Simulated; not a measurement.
# K2Cl2O8, r2SCAN: a self-consistent calculation at fixed positions

Program: an electronic-structure code (development build), plane waves with its own PAW datasets. The cell is strained, with displaced atoms. It was generated, and needn't be a real material.

## Input

Lengths are in Å, energies in eV and positions fractional. Keys for the starting density, mixing and convergence are left out.

```yaml
crystal:
  lattice:
    - [-3.68282, 7.561535, 3.746203]
    - [3.684999, 0.036916, 3.674551]
    - [3.724276, 3.802676, -0.002361]
  atoms:
    - { symbol: K, position: [0.249619, 0.765605, 0.484334] }
    - { symbol: K, position: [0.741068, 0.264137, 0.492314] }
    - { symbol: Cl, position: [0.0023, 0.99337, 0.006937] }
    - { symbol: Cl, position: [0.503571, 0.492963, 0.981898] }
    - { symbol: O, position: [0.063048, 0.183278, 0.121139] }
    - { symbol: O, position: [0.566388, 0.692693, 0.107942] }
    - { symbol: O, position: [0.304429, 0.420902, 0.132354] }
    - { symbol: O, position: [0.806928, 0.933844, 0.160271] }
    - { symbol: O, position: [0.071863, 0.188552, 0.607612] }
    - { symbol: O, position: [0.563938, 0.684939, 0.626575] }
    - { symbol: O, position: [0.064916, 0.687504, 0.130155] }
    - { symbol: O, position: [0.575519, 0.198672, 0.118835] }
kpoints:
  mp_grid: { grid: [2, 4, 4], shift: [0.5, 0.5, 0.5] }
magnetization:
  spin_polarized: false
scf:
  occupations: { method: fermi_dirac, width: 0.0198 }
  lower_state_search: "off"
hamiltonian:
  pseudopotentials: { kind: paw }
  xc: r2scan
basis:
  ecutwfc: 500
```

## Result

- Free energy: -9783.0429 eV per cell, -815.2536 eV per atom (its zero depends on the PAW datasets)
- Energy extrapolated to zero smearing: -9783.0429 eV per cell
- Valence electrons: 80
- k-points at the start of the run: 16
- Spin: not polarised

Electrons near each atom are the smooth valence density's integral over a sphere (radii in Å: K 1.40, Cl 1.28, O 0.95). The spheres may overlap, only waves up to 11 Å⁻¹ are summed, and the values aren't ionic charges.

| Atom | Electrons |
|---|---|
| K 1 | 7.79 |
| K 2 | 7.79 |
| Cl 3 | 8.02 |
| Cl 4 | 8.19 |
| O 5 | 5.70 |
| O 6 | 5.59 |
| O 7 | 5.53 |
| O 8 | 5.56 |
| O 9 | 5.52 |
| O 10 | 5.75 |
| O 11 | 5.70 |
| O 12 | 5.70 |

Long-wave Fourier components of the smooth valence density, as its integral over the cell times exp(-iG·r), in electrons:

| h k l | d, Å | Re | Im |
|---|---|---|---|
| 1 0 0 | 8.630 | -0.24 | 0.20 |
| 1 0 1 | 4.549 | -0.35 | -1.85 |
| 0 1 1 | 4.478 | -0.83 | -1.66 |
| 0 1 0 | 4.437 | 0.08 | -0.44 |
| 0 0 1 | 4.320 | 9.85 | -16.2 |
| 1 1 1 | 4.316 | 11.5 | 14.0 |
| 2 0 0 | 4.315 | 8.64 | -17.8 |
| 1 -1 0 | 4.259 | 11.2 | 12.2 |
| 2 0 1 | 3.782 | 20.1 | 1.49 |
| 1 -1 -1 | 3.704 | 18.4 | -0.16 |
| 1 1 0 | 3.693 | 19.1 | -0.72 |
| 2 1 1 | 3.443 | 1.59 | 0.55 |
| 1 0 -1 | 3.416 | -0.72 | 1.96 |
| 2 -1 0 | 3.404 | 0.56 | -0.67 |

This state isn't known to be the ground state.
